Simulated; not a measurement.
# B5P5, revPBE: a self-consistent calculation at fixed positions

Program: an electronic-structure code (development build), plane waves with its own PAW datasets. The cell is a slab in vacuum. It was generated, and needn't be a real material.

## Input

Lengths are in Å, energies in eV and positions fractional. Keys for the starting density, mixing and convergence are left out.

```yaml
crystal:
  lattice:
    - [3.201884, 0.0, 0.0]
    - [-0.022231, -3.170273, 0.0]
    - [0.0, 0.0, 22.373397]
  atoms:
    - { symbol: B, position: [0.136416, 0.866775, 0.02592] }
    - { symbol: B, position: [0.627977, 0.372239, 0.122161] }
    - { symbol: B, position: [0.128339, 0.865467, 0.226479] }
    - { symbol: B, position: [0.660604, 0.354203, 0.327447] }
    - { symbol: B, position: [0.134873, 0.823408, 0.429551] }
    - { symbol: P, position: [0.6126, 0.892891, 0.071942] }
    - { symbol: P, position: [0.116885, 0.352987, 0.175215] }
    - { symbol: P, position: [0.640624, 0.860608, 0.275109] }
    - { symbol: P, position: [0.147779, 0.350632, 0.378413] }
    - { symbol: P, position: [0.657265, 0.833032, 0.480049] }
kpoints:
  mp_grid: { grid: [6, 6, 1], shift: [0.0, 0.5, 0.0] }
magnetization:
  spin_polarized: false
scf:
  occupations: { method: fermi_dirac, width: 0.0914 }
  lower_state_search: "off"
hamiltonian:
  pseudopotentials: { kind: paw }
  xc: revpbe
basis:
  ecutwfc: 420
```

## Result

- Free energy: -4572.8756 eV per cell, -457.2876 eV per atom (its zero depends on the PAW datasets)
- Energy extrapolated to zero smearing: -4572.8267 eV per cell
- Valence electrons: 40
- k-points at the start of the run: 18
- Spin: not polarised

Electrons near each atom are the smooth valence density's integral over a sphere (radii in Å: B 1.15, P 1.39). The spheres may overlap, only waves up to 11 Å⁻¹ are summed, and the values aren't ionic charges.

| Atom | Electrons |
|---|---|
| B 1 | 2.70 |
| B 2 | 3.27 |
| B 3 | 3.37 |
| B 4 | 3.28 |
| B 5 | 3.33 |
| P 6 | 5.32 |
| P 7 | 5.17 |
| P 8 | 5.25 |
| P 9 | 5.20 |
| P 10 | 4.51 |

Long-wave Fourier components of the smooth valence density, as its integral over the cell times exp(-iG·r), in electrons:

| h k l | d, Å | Re | Im |
|---|---|---|---|
| 0 0 1 | 22.373 | -1.14 | -24.7 |
| 0 0 2 | 11.187 | 0.69 | -0.18 |
| 0 0 3 | 7.458 | -1.06 | -7.41 |
| 0 0 4 | 5.593 | 0.63 | -0.32 |
| 0 0 5 | 4.475 | -0.93 | -4.01 |
| 0 0 6 | 3.729 | -0.16 | -0.45 |
| 1 0 0 | 3.202 | -0.04 | 0.63 |
| 0 0 7 | 3.196 | -0.98 | -1.77 |
| 0 1 0 | 3.170 | 2.06 | 2.56 |
| 1 0 1 | 3.170 | -0.35 | -0.48 |
| 1 0 -1 | 3.170 | -0.63 | 0.11 |
| 0 1 1 | 3.139 | 0.43 | -0.76 |
| 0 1 -1 | 3.139 | 0.77 | -0.60 |
| 1 0 2 | 3.078 | 0.20 | 1.26 |

This state isn't known to be the ground state.
